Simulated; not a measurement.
# Cu3S2O10, r2SCAN +U: a self-consistent calculation at fixed positions

Program: an electronic-structure code (development build), plane waves with its own PAW datasets. The cell is a crystal's, with a point defect. It was generated, and needn't be a real material.

## Input

Lengths are in Å, energies in eV and positions fractional. Keys for the starting density, mixing and convergence are left out.

```yaml
crystal:
  lattice:
    - [4.746145, 2.966715, -0.074092]
    - [4.951051, -3.270556, 0.12468]
    - [-0.551874, -2.896203, -6.524081]
  atoms:
    - { symbol: Cu, position: [0.512059, 0.987821, 0.009416] }
    - { symbol: Cu, position: [0.852427, 0.07627, 0.782465] }
    - { symbol: Cu, position: [0.135556, 0.931457, 0.2071] }
    - { symbol: S, position: [0.278021, 0.597395, 0.681869] }
    - { symbol: S, position: [0.713718, 0.389733, 0.327628] }
    - { symbol: O, position: [0.480136, 0.701173, 0.773722] }
    - { symbol: O, position: [0.538423, 0.287722, 0.233804] }
    - { symbol: O, position: [0.850535, 0.281663, 0.542874] }
    - { symbol: O, position: [0.163153, 0.705812, 0.456683] }
    - { symbol: O, position: [0.1254, 0.156986, 0.973482] }
    - { symbol: O, position: [0.866111, 0.84896, 0.016618] }
    - { symbol: O, position: [0.430988, 0.297582, 0.75931] }
    - { symbol: O, position: [0.957866, 0.307053, 0.258315] }
    - { symbol: O, position: [0.558576, 0.706379, 0.246657] }
    - { symbol: O, position: [0.034729, 0.686888, 0.750253] }
kpoints:
  mp_grid: { grid: [4, 4, 3], shift: [0.0, 0.5, 0.0] }
magnetization:
  spin_polarized: false
scf:
  occupations: { method: cold, width: 0.0794 }
  lower_state_search: "off"
hamiltonian:
  pseudopotentials: { kind: paw }
  xc: r2scan
  hubbard:
    projectors: atomic
    sites: [{ species: Cu, l: d, u: 2.24, j: 0.74 }]
total_charge: -2
basis:
  ecutwfc: 500
```

## Result

- Free energy: -27367.4335 eV per cell, -1824.4956 eV per atom (its zero depends on the PAW datasets)
- Energy extrapolated to zero smearing: -27367.4340 eV per cell
- Valence electrons: 131
- k-points at the start of the run: 24
- Spin: not polarised

Electrons near each atom are the smooth valence density's integral over a sphere (radii in Å: Cu 1.40, S 1.32, O 0.95). The spheres may overlap, only waves up to 11 Å⁻¹ are summed, and the values aren't ionic charges.

| Atom | Electrons |
|---|---|
| Cu 1 | 19.09 |
| Cu 2 | 18.84 |
| Cu 3 | 18.80 |
| S 4 | 9.44 |
| S 5 | 9.99 |
| O 6 | 5.85 |
| O 7 | 6.02 |
| O 8 | 6.07 |
| O 9 | 5.97 |
| O 10 | 5.61 |
| O 11 | 5.67 |
| O 12 | 5.90 |
| O 13 | 5.97 |
| O 14 | 5.82 |
| O 15 | 5.96 |

Eigenvalues of the Hubbard occupation matrices (for one spin):

- Cu 1 3d: 0.83 0.98 0.98 0.99 1.00
- Cu 2 3d: 0.83 0.99 0.99 1.00 1.00
- Cu 3 3d: 0.82 0.98 0.99 1.00 1.00

Long-wave Fourier components of the smooth valence density, as its integral over the cell times exp(-iG·r), in electrons:

| h k l | d, Å | Re | Im |
|---|---|---|---|
| 0 0 1 | 6.610 | 23.9 | -0.34 |
| 0 1 0 | 5.175 | 34.4 | -0.04 |
| 1 1 0 | 4.816 | 26.6 | 0.47 |
| 0 1 1 | 4.794 | 38.6 | 0.39 |
| 1 0 -1 | 4.756 | -0.32 | 0.02 |
| 1 0 0 | 4.749 | 6.40 | 2.49 |
| 1 1 -1 | 4.093 | 5.13 | 0.01 |
| 1 1 1 | 3.719 | -42.9 | -0.19 |
| 0 1 -1 | 3.605 | 26.9 | 3.47 |
| 1 0 -2 | 3.336 | -3.72 | -0.47 |
| 1 0 1 | 3.329 | -22.0 | 1.41 |
| 0 0 2 | 3.305 | -25.8 | -1.44 |
| 0 1 2 | 3.236 | 10.0 | -1.69 |
| 1 -1 -1 | 3.110 | 32.6 | 0.34 |

This state isn't known to be the ground state.
